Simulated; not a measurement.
# Ru2Pr2Si2, r2SCAN: a self-consistent calculation at fixed positions

Program: an electronic-structure code (development build), plane waves with its own PAW datasets. The cell is strained, with displaced atoms. It was generated, and needn't be a real material.

## Input

Lengths are in Å, energies in eV and positions fractional. Keys for the starting density, mixing and convergence are left out.

```yaml
crystal:
  lattice:
    - [4.294997, 0.013687, 0.027546]
    - [0.013687, 4.246443, 0.006106]
    - [0.04521, 0.010021, 7.001917]
  atoms:
    - { symbol: Ru, position: [0.782421, 0.210509, 0.006329] }
    - { symbol: Ru, position: [0.223731, 0.774224, 0.980937] }
    - { symbol: Pr, position: [0.226819, 0.330648, 0.671713] }
    - { symbol: Pr, position: [0.77747, 0.777159, 0.38548] }
    - { symbol: Si, position: [0.277317, 0.225583, 0.136347] }
    - { symbol: Si, position: [0.853652, 0.719893, 0.818599] }
kpoints:
  mp_grid: { grid: [4, 4, 3], shift: [0.0, 0.5, 0.0] }
magnetization:
  spin_polarized: false
scf:
  occupations: { method: fermi_dirac }
  lower_state_search: standard
hamiltonian:
  pseudopotentials: { kind: paw }
  xc: r2scan
basis:
  ecutwfc: 500
```

## Result

- Free energy: -26955.4195 eV per cell, -4492.5699 eV per atom (its zero depends on the PAW datasets)
- Energy extrapolated to zero smearing: -26955.1083 eV per cell
- Valence electrons: 66
- k-points at the start of the run: 24
- Spin: not polarised

Electrons near each atom are the smooth valence density's integral over a sphere (radii in Å: Ru 1.40, Pr 1.40, Si 1.40). The spheres may overlap, only waves up to 11 Å⁻¹ are summed, and the values aren't ionic charges.

| Atom | Electrons |
|---|---|
| Ru 1 | 15.41 |
| Ru 2 | 15.72 |
| Pr 3 | 10.57 |
| Pr 4 | 10.37 |
| Si 5 | 3.93 |
| Si 6 | 4.49 |

Long-wave Fourier components of the smooth valence density, as its integral over the cell times exp(-iG·r), in electrons:

| h k l | d, Å | Re | Im |
|---|---|---|---|
| 0 0 1 | 7.002 | 19.1 | 4.12 |
| 1 0 0 | 4.295 | 8.29 | -0.57 |
| 0 1 0 | 4.246 | 2.21 | 1.17 |
| 1 0 1 | 3.682 | 13.1 | -1.00 |
| 1 0 -1 | 3.640 | -7.05 | -4.01 |
| 0 1 1 | 3.635 | 10.7 | -6.88 |
| 0 1 -1 | 3.626 | -0.14 | 1.71 |
| 0 0 2 | 3.501 | 17.3 | 2.43 |
| 1 1 0 | 3.029 | 6.90 | 5.02 |
| 1 -1 0 | 3.010 | -6.32 | 3.22 |
| 1 1 1 | 2.792 | 22.0 | -1.74 |
| 1 -1 1 | 2.772 | -23.0 | -1.38 |
| 1 1 -1 | 2.769 | 23.5 | -0.97 |
| 1 -1 -1 | 2.758 | -19.5 | 0.00 |

This state isn't known to be the ground state.
